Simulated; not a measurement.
# Ca2Mg2C4O12, revPBE: a self-consistent calculation at fixed positions

Program: an electronic-structure code (development build), plane waves with its own PAW datasets. The cell is strained, with displaced atoms. It was generated, and needn't be a real material.

## Input

Lengths are in Å, energies in eV and positions fractional. Keys for the starting density, mixing and convergence are left out.

```yaml
crystal:
  lattice:
    - [4.767361, 2.611479, -5.5481]
    - [-2.56737, 4.180855, -0.028209]
    - [2.558111, 1.351924, 5.728311]
  atoms:
    - { symbol: Ca, position: [0.984732, 0.004559, 0.996337] }
    - { symbol: Ca, position: [0.517944, 0.503718, 0.518638] }
    - { symbol: Mg, position: [0.977494, 0.480987, 0.47813] }
    - { symbol: Mg, position: [0.496622, 0.01524, 0.008642] }
    - { symbol: C, position: [0.254751, 0.496713, 0.966937] }
    - { symbol: C, position: [0.771548, 0.984573, 0.504628] }
    - { symbol: C, position: [0.241991, 0.003427, 0.484471] }
    - { symbol: C, position: [0.723183, 0.495942, 0.02561] }
    - { symbol: O, position: [0.363979, 0.338967, 0.101527] }
    - { symbol: O, position: [0.864179, 0.834291, 0.597144] }
    - { symbol: O, position: [0.283026, 0.723642, 0.004343] }
    - { symbol: O, position: [0.756837, 0.238122, 0.498812] }
    - { symbol: O, position: [0.130681, 0.360567, 0.851539] }
    - { symbol: O, position: [0.619123, 0.926166, 0.347005] }
    - { symbol: O, position: [0.14524, 0.174511, 0.403247] }
    - { symbol: O, position: [0.613123, 0.639223, 0.881591] }
    - { symbol: O, position: [0.220847, 0.734971, 0.454635] }
    - { symbol: O, position: [0.757671, 0.238895, 0.018042] }
    - { symbol: O, position: [0.392483, 0.084287, 0.663609] }
    - { symbol: O, position: [0.859739, 0.612728, 0.136305] }
kpoints:
  mp_grid: { grid: [3, 4, 3], shift: [0.0, 0.0, 0.0] }
magnetization:
  spin_polarized: false
scf:
  occupations: { method: fermi_dirac, width: 0.1111 }
  lower_state_search: "off"
hamiltonian:
  pseudopotentials: { kind: paw }
  xc: revpbe
basis:
  ecutwfc: 420
```

## Result

- Free energy: -15328.7743 eV per cell, -766.4387 eV per atom (its zero depends on the PAW datasets)
- Energy extrapolated to zero smearing: -15328.7743 eV per cell
- Valence electrons: 128
- k-points at the start of the run: 19
- Spin: not polarised

Electrons near each atom are the smooth valence density's integral over a sphere (radii in Å: Ca 1.40, Mg 1.40, C 1.06, O 0.95). The spheres may overlap, only waves up to 11 Å⁻¹ are summed, and the values aren't ionic charges.

| Atom | Electrons |
|---|---|
| Ca 1 | 8.43 |
| Ca 2 | 8.41 |
| Mg 3 | 9.03 |
| Mg 4 | 9.16 |
| C 5 | 7.19 |
| C 6 | 7.02 |
| C 7 | 6.06 |
| C 8 | 6.38 |
| O 9 | 6.02 |
| O 10 | 6.32 |
| O 11 | 6.26 |
| O 12 | 6.10 |
| O 13 | 6.17 |
| O 14 | 6.01 |
| O 15 | 6.18 |
| O 16 | 5.99 |
| O 17 | 5.92 |
| O 18 | 6.00 |
| O 19 | 5.86 |
| O 20 | 6.18 |

Long-wave Fourier components of the smooth valence density, as the integral over the cell of the density times exp(-iG·r), in electrons:

| h k l | d, Å | Re | Im |
|---|---|---|---|
| 1 0 0 | 7.346 | -1.95 | 2.64 |
| 0 0 1 | 6.069 | 0.62 | -2.13 |
| 1 0 -1 | 5.664 | -9.79 | -0.11 |
| 0 1 0 | 4.899 | 0.18 | -3.46 |
| 1 -1 0 | 4.161 | -3.58 | 1.83 |
| 1 0 1 | 4.076 | -4.98 | -4.08 |
| 1 1 0 | 3.995 | -6.48 | -0.84 |
| 0 1 -1 | 3.902 | 0.06 | -0.66 |
| 0 1 1 | 3.728 | 0.77 | -1.20 |
| 1 1 -1 | 3.723 | -0.17 | 0.46 |
| 2 0 -1 | 3.720 | 0.40 | 0.69 |
| 1 -1 -1 | 3.688 | 2.93 | -2.77 |
| 2 0 0 | 3.673 | -2.68 | 3.11 |
| 1 -1 1 | 3.223 | 0.88 | 6.95 |

This state isn't known to be the ground state.
